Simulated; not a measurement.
# Ag9Ba4La2S12, r2SCAN: a self-consistent calculation at fixed positions

Program: an electronic-structure code (development build), plane waves with its own PAW datasets. The cell is a crystal's, with a point defect. It was generated, and needn't be a real material.

## Input

Lengths are in Å, energies in eV and positions fractional. Keys for the starting density, mixing and convergence are left out.

```yaml
crystal:
  lattice:
    - [0.092118, 8.40425, 0.10834]
    - [6.899958, -2.02532, 0.002502]
    - [0.888434, -0.132884, -11.2238]
  atoms:
    - { symbol: Ag, position: [0.00918, 0.039657, 0.74624] }
    - { symbol: Ag, position: [0.548946, 0.093487, 0.73625] }
    - { symbol: Ag, position: [0.50804, 0.973311, 0.265353] }
    - { symbol: Ag, position: [0.999159, 0.958124, 0.26203] }
    - { symbol: Ag, position: [0.49369, 0.98133, 0.000769] }
    - { symbol: Ba, position: [0.117144, 0.515566, 0.277794] }
    - { symbol: Ba, position: [0.609231, 0.473839, 0.28111] }
    - { symbol: Ba, position: [0.34194, 0.451288, 0.722919] }
    - { symbol: Ba, position: [0.860122, 0.470879, 0.697697] }
    - { symbol: La, position: [0.256562, 0.982344, 0.510324] }
    - { symbol: La, position: [0.767777, 0.020658, 0.511356] }
    - { symbol: S, position: [0.086184, 0.316993, 0.897765] }
    - { symbol: S, position: [0.582706, 0.312602, 0.894884] }
    - { symbol: S, position: [0.428145, 0.702938, 0.103893] }
    - { symbol: S, position: [0.934614, 0.678952, 0.105235] }
    - { symbol: S, position: [0.072811, 0.279779, 0.557229] }
    - { symbol: S, position: [0.572683, 0.280638, 0.550894] }
    - { symbol: S, position: [0.435357, 0.734217, 0.455613] }
    - { symbol: S, position: [0.95121, 0.703622, 0.447454] }
    - { symbol: Ag, position: [0.167706, 0.689305, 0.96569] }
    - { symbol: Ag, position: [0.664357, 0.701515, 0.958809] }
    - { symbol: Ag, position: [0.341826, 0.313393, 0.043066] }
    - { symbol: Ag, position: [0.823076, 0.314342, 0.027964] }
    - { symbol: S, position: [0.218545, 0.856378, 0.732218] }
    - { symbol: S, position: [0.701643, 0.831396, 0.754043] }
    - { symbol: S, position: [0.299798, 0.170653, 0.24128] }
    - { symbol: S, position: [0.782748, 0.164753, 0.250792] }
kpoints:
  mp_grid: { grid: [3, 3, 2], shift: [0.5, 0.0, 0.0] }
magnetization:
  spin_polarized: false
scf:
  occupations: { method: cold, width: 0.0377 }
  lower_state_search: "off"
hamiltonian:
  pseudopotentials: { kind: paw }
  xc: r2scan
total_charge: -1
basis:
  ecutwfc: 500
```

## Result

- Free energy: -115715.1916 eV per cell, -4285.7478 eV per atom (its zero depends on the PAW datasets)
- Energy extrapolated to zero smearing: -115715.1916 eV per cell
- Valence electrons: 306
- k-points at the start of the run: 10
- Spin: not polarised

Electrons near each atom are the smooth valence density's integral over a sphere (radii in Å: Ag 1.40, Ba 1.40, La 1.40, S 1.32). The spheres may overlap, only waves up to 11 Å⁻¹ are summed, and the values aren't ionic charges.

| Atom | Electrons |
|---|---|
| Ag 1 | 18.11 |
| Ag 2 | 18.25 |
| Ag 3 | 18.20 |
| Ag 4 | 18.03 |
| Ag 5 | 18.27 |
| Ba 6 | 7.40 |
| Ba 7 | 7.38 |
| Ba 8 | 7.41 |
| Ba 9 | 7.39 |
| La 10 | 8.25 |
| La 11 | 8.15 |
| S 12 | 5.36 |
| S 13 | 5.49 |
| S 14 | 5.57 |
| S 15 | 5.37 |
| S 16 | 5.45 |
| S 17 | 5.50 |
| S 18 | 5.38 |
| S 19 | 5.38 |
| Ag 20 | 18.00 |
| Ag 21 | 18.05 |
| Ag 22 | 18.08 |
| Ag 23 | 18.03 |
| S 24 | 5.43 |
| S 25 | 5.41 |
| S 26 | 5.46 |
| S 27 | 5.45 |

Long-wave Fourier components of the smooth valence density, as its integral over the cell times exp(-iG·r), in electrons:

| h k l | d, Å | Re | Im |
|---|---|---|---|
| 0 0 1 | 11.225 | 53.2 | 1.80 |
| 1 0 0 | 8.091 | -18.7 | 3.71 |
| 0 1 0 | 6.902 | 43.1 | -8.49 |
| 1 0 -1 | 6.571 | -14.7 | -2.49 |
| 1 0 1 | 6.556 | -23.4 | 1.64 |
| 1 -1 0 | 6.132 | -22.2 | -3.09 |
| 0 1 1 | 6.087 | -14.3 | 3.13 |
| 0 1 -1 | 5.692 | -33.2 | 3.57 |
| 0 0 2 | 5.612 | 2.14 | -2.80 |
| 1 -1 -1 | 5.544 | -10.5 | 0.26 |
| 1 -1 1 | 5.232 | -14.8 | 4.82 |
| 1 1 0 | 4.665 | -9.53 | 10.0 |
| 1 0 -2 | 4.617 | -13.3 | -4.37 |
| 1 0 2 | 4.606 | -19.0 | -2.40 |

This state isn't known to be the ground state.
